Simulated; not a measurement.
# HfDy2F6, r2SCAN +U: a self-consistent calculation at fixed positions

Program: an electronic-structure code (development build), plane waves with its own PAW datasets. The cell is a slab in vacuum. It was generated, and needn't be a real material.

## Input

Lengths are in Å, energies in eV and positions fractional. Keys for the starting density, mixing and convergence are left out.

```yaml
crystal:
  lattice:
    - [6.078322, 0.0, 0.0]
    - [0.044268, 4.544286, 0.0]
    - [0.0, 0.0, 14.376948]
  atoms:
    - { symbol: Hf, position: [0.436935, 0.049861, 0.33344] }
    - { symbol: Dy, position: [0.465815, 0.704781, 0.096365] }
    - { symbol: Dy, position: [0.927556, 0.333312, 0.215599] }
    - { symbol: F, position: [0.729232, 0.228958, 0.018208] }
    - { symbol: F, position: [0.206174, 0.226429, 0.022705] }
    - { symbol: F, position: [0.452684, 0.232489, 0.214157] }
    - { symbol: F, position: [0.690053, 0.849474, 0.271396] }
    - { symbol: F, position: [0.961056, 0.842037, 0.081546] }
    - { symbol: F, position: [0.206615, 0.847249, 0.268472] }
kpoints:
  mp_grid: { grid: [3, 4, 1], shift: [0.5, 0.5, 0.0] }
magnetization:
  spin_polarized: false
scf:
  occupations: { method: fermi_dirac }
hamiltonian:
  pseudopotentials: { kind: paw }
  xc: r2scan
  hubbard:
    projectors: all-electron-ortho-atomic
    sites: [{ species: Dy, l: f, u: 4.75, j: 0.95 }]
basis:
  ecutwfc: 500
```

## Result

- Free energy: -41819.7856 eV per cell, -4646.6428 eV per atom (its zero depends on the PAW datasets)
- Energy extrapolated to zero smearing: -41819.6869 eV per cell
- Valence electrons: 108
- k-points at the start of the run: 6
- Spin: not polarised

Electrons near each atom are the smooth valence density's integral over a sphere (radii in Å: Hf 1.40, Dy 1.40, F 0.96). The spheres may overlap, only waves up to 11 Å⁻¹ are summed, and the values aren't ionic charges.

| Atom | Electrons |
|---|---|
| Hf 1 | 24.21 |
| Dy 2 | 17.51 |
| Dy 3 | 17.66 |
| F 4 | 6.59 |
| F 5 | 6.60 |
| F 6 | 6.80 |
| F 7 | 6.76 |
| F 8 | 6.60 |
| F 9 | 6.77 |

Eigenvalues of the Hubbard occupation matrices (for one spin):

- Dy 2 4f: 0.00 0.01 0.84 1.00 1.00 1.00 1.00
- Dy 3 4f: 0.00 0.00 0.94 1.00 1.00 1.00 1.00

Long-wave Fourier components of the smooth valence density, as its integral over the cell times exp(-iG·r), in electrons:

| h k l | d, Å | Re | Im |
|---|---|---|---|
| 0 0 1 | 14.377 | 27.4 | -77.3 |
| 0 0 2 | 7.189 | -23.8 | -12.4 |
| 1 0 0 | 6.078 | -21.6 | -5.19 |
| 1 0 1 | 5.598 | 1.85 | 20.0 |
| 1 0 -1 | 5.598 | 9.39 | -11.7 |
| 0 0 3 | 4.792 | 21.1 | 2.64 |
| 1 0 2 | 4.641 | 8.79 | -12.2 |
| 1 0 -2 | 4.641 | -5.16 | 11.4 |
| 0 1 0 | 4.544 | 20.8 | -8.80 |
| 0 1 1 | 4.333 | -15.8 | -14.9 |
| 0 1 -1 | 4.333 | -5.47 | 18.4 |
| 0 1 2 | 3.841 | 1.12 | 26.9 |
| 0 1 -2 | 3.841 | -17.7 | -14.9 |
| 1 0 3 | 3.763 | -23.6 | 3.71 |

This state isn't known to be the ground state.
